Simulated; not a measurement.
# FeO3Bi, PBE with spin-orbit coupling: a self-consistent calculation at fixed positions

Program: an electronic-structure code (development build), plane waves with its own PAW datasets. The cell is strained, with displaced atoms. It was generated, and needn't be a real material.

## Input

Lengths are in Å, energies in eV and positions fractional. Keys for the starting density, mixing and convergence are left out.

```yaml
crystal:
  lattice:
    - [4.099107, 0.001532, -0.027076]
    - [0.030149, 4.093302, -0.005395]
    - [0.001553, 0.023185, 4.0935]
  atoms:
    - { symbol: Fe, position: [0.522352, 0.501134, 0.504058], spin: 4, spin_axis: [0.00038, 0.00566, 0.99998] }
    - { symbol: O, position: [0.010312, 0.488217, 0.486596] }
    - { symbol: O, position: [0.490545, 0.997603, 0.499223] }
    - { symbol: O, position: [0.509005, 0.493153, 0.99766] }
    - { symbol: Bi, position: [0.010222, 0.989451, 0.976215] }
kpoints:
  mp_grid: { grid: [5, 5, 5], shift: [0.0, 0.0, 0.0] }
magnetization:
  noncollinear: true
  spin_orbit: true
scf:
  occupations: { method: fermi_dirac }
hamiltonian:
  pseudopotentials: { kind: paw_fr }
  xc: pbe
basis:
  ecutwfc: 420
```

## Result

- Free energy: -18618.1381 eV per cell, -3723.6276 eV per atom (its zero depends on the PAW datasets)
- Energy extrapolated to zero smearing: -18618.0847 eV per cell
- Valence electrons: 49
- k-points at the start of the run: 125
- Spin: spinor wavefunctions
- Total spin moment of the cell: about (1.6, -0.4, 3.6) μB

Electrons near each atom are the smooth valence density's integral over a sphere (radii in Å: Fe 1.40, O 0.95, Bi 1.40). The spheres may overlap, only waves up to 11 Å⁻¹ are summed, and the values aren't ionic charges. The spin moments are the program's own, under a smooth weight round each atom that overlaps its neighbours', so an atom can show some of a neighbour's spin and they needn't add up to the total.

| Atom | Electrons | Spin moment (x, y, z), μB |
|---|---|---|
| Fe 1 | 15.68 | 1.35, -0.32, 3.04 |
| O 2 | 5.53 | 0.14, -0.03, 0.32 |
| O 3 | 5.53 | 0.14, -0.03, 0.31 |
| O 4 | 5.53 | 0.14, -0.03, 0.31 |
| Bi 5 | 12.37 | 0.00, 0.00, -0.01 |

Long-wave Fourier components of the smooth valence density, as its integral over the cell times exp(-iG·r), in electrons:

| h k l | d, Å | Re | Im |
|---|---|---|---|
| 1 0 0 | 4.099 | -7.85 | 0.81 |
| 0 0 1 | 4.093 | -8.05 | 1.45 |
| 0 1 0 | 4.093 | -7.97 | 0.23 |
| 1 1 0 | 2.908 | 14.1 | -2.04 |
| 1 0 -1 | 2.906 | 14.0 | -1.66 |
| 0 1 1 | 2.901 | 13.9 | 1.59 |
| 0 1 -1 | 2.888 | 14.1 | -0.63 |
| 1 0 1 | 2.887 | 13.9 | -0.81 |
| 1 -1 0 | 2.885 | 13.9 | -2.46 |
| 1 1 -1 | 2.372 | 7.22 | 0.20 |
| 1 1 1 | 2.369 | 7.26 | 3.20 |
| 1 -1 -1 | 2.367 | 6.91 | -1.66 |
| 1 -1 1 | 2.350 | 7.21 | 1.31 |
| 2 0 0 | 2.050 | 22.0 | -3.35 |

This state isn't known to be the ground state.
